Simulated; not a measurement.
# BiCs2NaF6, a composed functional: a self-consistent calculation at fixed positions

Program: an electronic-structure code (development build), plane waves with its own PAW datasets. The cell is a known structure type with other elements put in, then strained and with its atoms displaced. It was generated, and needn't be a real material.

## Input

Lengths are in Å, energies in eV and positions fractional. Keys for the starting density, mixing and convergence are left out.

```yaml
crystal:
  lattice:
    - [-0.006263, 4.560295, 4.607074]
    - [4.600107, 0.026488, 4.574322]
    - [4.663, 4.590437, -0.036405]
  atoms:
    - { symbol: Bi, position: [0.974753, 0.027468, 0.013191] }
    - { symbol: Cs, position: [0.260078, 0.247363, 0.263133] }
    - { symbol: Cs, position: [0.754378, 0.769152, 0.769036] }
    - { symbol: Na, position: [0.510589, 0.499005, 0.507383] }
    - { symbol: F, position: [0.725426, 0.255248, 0.265308] }
    - { symbol: F, position: [0.239656, 0.72996, 0.261452] }
    - { symbol: F, position: [0.233157, 0.751391, 0.759381] }
    - { symbol: F, position: [0.745497, 0.226951, 0.798996] }
    - { symbol: F, position: [0.239295, 0.244135, 0.74184] }
    - { symbol: F, position: [0.748875, 0.760338, 0.250968] }
kpoints:
  mp_grid: { grid: [4, 4, 4], shift: [0.0, 0.0, 0.0] }
magnetization:
  spin_polarized: false
scf:
  occupations: { method: tetrahedron }
  lower_state_search: "off"
hamiltonian:
  pseudopotentials: { kind: paw }
  xc: { exchange: { rpw86: 0.56, rpbe: 0.44 }, correlation: lyp }
basis:
  ecutwfc: 420
```

## Result

- Free energy: -30226.3694 eV per cell, -3022.6369 eV per atom (its zero depends on the PAW datasets)
- Valence electrons: 84
- k-points at the start of the run: 36
- Spin: not polarised

Electrons near each atom are the smooth valence density's integral over a sphere (radii in Å: Bi 1.40, Cs 1.40, Na 1.40, F 0.96). The spheres may overlap, only waves up to 11 Å⁻¹ are summed, and the values aren't ionic charges.

| Atom | Electrons |
|---|---|
| Bi 1 | 12.71 |
| Cs 2 | 6.68 |
| Cs 3 | 6.68 |
| Na 4 | 8.35 |
| F 5 | 6.70 |
| F 6 | 6.68 |
| F 7 | 6.67 |
| F 8 | 6.75 |
| F 9 | 6.69 |
| F 10 | 6.69 |

Long-wave Fourier components of the smooth valence density, as its integral over the cell times exp(-iG·r), in electrons:

| h k l | d, Å | Re | Im |
|---|---|---|---|
| 0 0 1 | 5.363 | 4.74 | -0.95 |
| 1 0 0 | 5.316 | 3.61 | 2.16 |
| 1 1 1 | 5.307 | 5.84 | -0.11 |
| 0 1 0 | 5.267 | 4.88 | -1.88 |
| 0 1 1 | 4.634 | 20.2 | -0.69 |
| 1 1 0 | 4.609 | 20.3 | 3.89 |
| 1 0 1 | 4.562 | 20.7 | 4.75 |
| 1 0 -1 | 3.292 | 10.5 | 2.44 |
| 1 1 2 | 3.271 | 10.7 | -1.13 |
| 1 2 1 | 3.244 | 10.1 | -3.66 |
| 0 1 -1 | 3.243 | 11.3 | -2.61 |
| 2 1 1 | 3.241 | 10.5 | -1.89 |
| 1 -1 0 | 3.231 | 10.3 | 2.14 |
| 0 1 2 | 2.810 | 1.61 | -2.48 |

This state isn't known to be the ground state.
